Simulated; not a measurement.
# Lu11TmSb4Fe2, a composed functional: a self-consistent calculation at fixed positions

Program: an electronic-structure code (development build), plane waves with its own PAW datasets. The cell is a crystal's, with a point defect. It was generated, and needn't be a real material.

## Input

Lengths are in Å, energies in eV and positions fractional. Keys for the starting density, mixing and convergence are left out.

```yaml
crystal:
  lattice:
    - [8.010511, 0.037657, 0.036546]
    - [-3.972643, 6.93921, -0.009844]
    - [0.03765, 0.010027, 8.288132]
  atoms:
    - { symbol: Lu, position: [0.570191, 0.908723, 0.282062] }
    - { symbol: Lu, position: [0.62996, 0.033092, 0.728114] }
    - { symbol: Lu, position: [0.406202, 0.358234, 0.237537] }
    - { symbol: Lu, position: [0.433229, 0.355827, 0.731594] }
    - { symbol: Tm, position: [0.960717, 0.580786, 0.225662] }
    - { symbol: Lu, position: [0.970796, 0.617939, 0.748508] }
    - { symbol: Sb, position: [0.379073, 0.713202, 0.988619] }
    - { symbol: Sb, position: [0.380157, 0.710782, 0.512931] }
    - { symbol: Sb, position: [0.680384, 0.306676, 0.98814] }
    - { symbol: Sb, position: [0.731617, 0.394028, 0.462139] }
    - { symbol: Lu, position: [0.234556, 0.984695, 0.974806] }
    - { symbol: Lu, position: [0.263515, 0.012009, 0.479483] }
    - { symbol: Lu, position: [0.738611, 0.753184, 0.974442] }
    - { symbol: Lu, position: [0.785904, 0.771578, 0.505194] }
    - { symbol: Lu, position: [0.007904, 0.241094, 0.017019] }
    - { symbol: Lu, position: [0.016347, 0.249194, 0.469863] }
    - { symbol: Fe, position: [0.95389, 0.978518, 0.256063] }
    - { symbol: Fe, position: [0.024923, 0.029163, 0.705039] }
kpoints:
  mp_grid: { grid: [3, 3, 2], shift: [0.0, 0.0, 0.5] }
magnetization:
  spin_polarized: false
scf:
  occupations: { method: fermi_dirac }
  lower_state_search: "off"
hamiltonian:
  pseudopotentials: { kind: paw }
  xc:
    exchange: { pbe: { weight: 1.0, kappa: 0.49, mu: 0.1109 } }
    correlation: { pbe: { weight: 1.0, beta: 0.0355 } }
basis:
  ecutwfc: 420
```

## Result

- Free energy: -207853.8006 eV per cell, -11547.4334 eV per atom (its zero depends on the PAW datasets)
- Energy extrapolated to zero smearing: -207853.3876 eV per cell
- Valence electrons: 390
- k-points at the start of the run: 9
- Spin: not polarised

Electrons near each atom are the smooth valence density's integral over a sphere (radii in Å: Lu 1.40, Tm 1.40, Sb 1.40, Fe 1.40). The spheres may overlap, only waves up to 11 Å⁻¹ are summed, and the values aren't ionic charges.

| Atom | Electrons |
|---|---|
| Lu 1 | 23.12 |
| Lu 2 | 22.87 |
| Lu 3 | 22.81 |
| Lu 4 | 22.83 |
| Tm 5 | 21.03 |
| Lu 6 | 22.87 |
| Sb 7 | 13.32 |
| Sb 8 | 13.44 |
| Sb 9 | 13.35 |
| Sb 10 | 13.45 |
| Lu 11 | 22.90 |
| Lu 12 | 22.98 |
| Lu 13 | 22.95 |
| Lu 14 | 23.17 |
| Lu 15 | 22.87 |
| Lu 16 | 22.98 |
| Fe 17 | 15.70 |
| Fe 18 | 15.66 |

Long-wave Fourier components of the smooth valence density, as its integral over the cell times exp(-iG·r), in electrons:

| h k l | d, Å | Re | Im |
|---|---|---|---|
| 0 0 1 | 8.288 | -10.4 | -0.12 |
| 1 0 0 | 6.970 | 18.6 | 18.9 |
| 0 1 0 | 6.958 | 36.7 | 2.42 |
| 1 -1 0 | 6.914 | 32.8 | -12.9 |
| 1 0 1 | 5.359 | -4.24 | -4.61 |
| 0 1 1 | 5.335 | -7.64 | 6.32 |
| 1 -1 1 | 5.327 | 13.2 | -4.88 |
| 0 1 -1 | 5.323 | -10.9 | -6.01 |
| 1 0 -1 | 5.311 | 2.47 | 0.26 |
| 1 -1 -1 | 5.292 | -23.6 | 2.37 |
| 0 0 2 | 4.144 | 19.3 | 8.72 |
| 1 1 0 | 4.030 | -35.7 | -22.2 |
| 2 -1 0 | 4.005 | -15.1 | -10.0 |
| 1 -2 0 | 3.998 | 5.87 | 37.2 |

This state isn't known to be the ground state.
